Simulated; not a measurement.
# LiGa2Pd, r2SCAN with spin-orbit coupling: a self-consistent calculation at fixed positions

Program: an electronic-structure code (development build), plane waves with its own PAW datasets. The cell is strained, with displaced atoms. It was generated, and needn't be a real material.

## Input

Lengths are in Å, energies in eV and positions fractional. Keys for the starting density, mixing and convergence are left out.

```yaml
crystal:
  lattice:
    - [0.007409, 3.028924, 3.068381]
    - [3.105317, -0.030069, 3.10586]
    - [3.075339, 3.036424, -9.1e-05]
  atoms:
    - { symbol: Li, position: [0.095327, 0.932079, 0.983912] }
    - { symbol: Ga, position: [0.274156, 0.276064, 0.171823] }
    - { symbol: Ga, position: [0.749438, 0.713488, 0.776569] }
    - { symbol: Pd, position: [0.523279, 0.489095, 0.516015] }
kpoints:
  mp_grid: { grid: [5, 5, 5], shift: [0.5, 0.0, 0.0] }
magnetization:
  noncollinear: true
  spin_orbit: true
scf:
  occupations: { method: gaussian, width: 0.0275 }
hamiltonian:
  pseudopotentials: { kind: paw_fr }
  xc: r2scan
basis:
  ecutwfc: 500
```

## Result

- Free energy: -14760.6839 eV per cell, -3690.1710 eV per atom (its zero depends on the PAW datasets)
- Energy extrapolated to zero smearing: -14760.6838 eV per cell
- Valence electrons: 47
- k-points at the start of the run: 63
- Spin: spinor wavefunctions, with every site's spin moment under 0.01 μB

Electrons near each atom are the smooth valence density's integral over a sphere (radii in Å: Li 1.40, Ga 1.40, Pd 1.40). The spheres may overlap, only waves up to 11 Å⁻¹ are summed, and the values aren't ionic charges.

| Atom | Electrons |
|---|---|
| Li 1 | 3.03 |
| Ga 2 | 12.20 |
| Ga 3 | 12.12 |
| Pd 4 | 17.50 |

Long-wave Fourier components of the smooth valence density, as its integral over the cell times exp(-iG·r), in electrons:

| h k l | d, Å | Re | Im |
|---|---|---|---|
| 0 1 0 | 3.587 | -15.2 | -0.15 |
| 0 0 1 | 3.541 | -4.72 | 2.59 |
| 1 1 1 | 3.540 | -11.9 | 2.06 |
| 1 0 0 | 3.529 | -12.8 | 0.83 |
| 1 1 0 | 3.087 | -3.99 | -0.53 |
| 0 1 1 | 3.086 | -4.39 | -2.96 |
| 1 0 1 | 3.047 | -4.59 | -5.40 |
| 1 2 1 | 2.196 | 24.3 | 1.87 |
| 0 1 -1 | 2.182 | 22.3 | 0.26 |
| 1 -1 0 | 2.176 | 23.4 | -4.62 |
| 1 0 -1 | 2.170 | 22.5 | -4.50 |
| 1 1 2 | 2.161 | 22.4 | 1.57 |
| 2 1 1 | 2.156 | 23.5 | -2.85 |
| 1 2 0 | 1.873 | 0.77 | 0.36 |

This state isn't known to be the ground state.
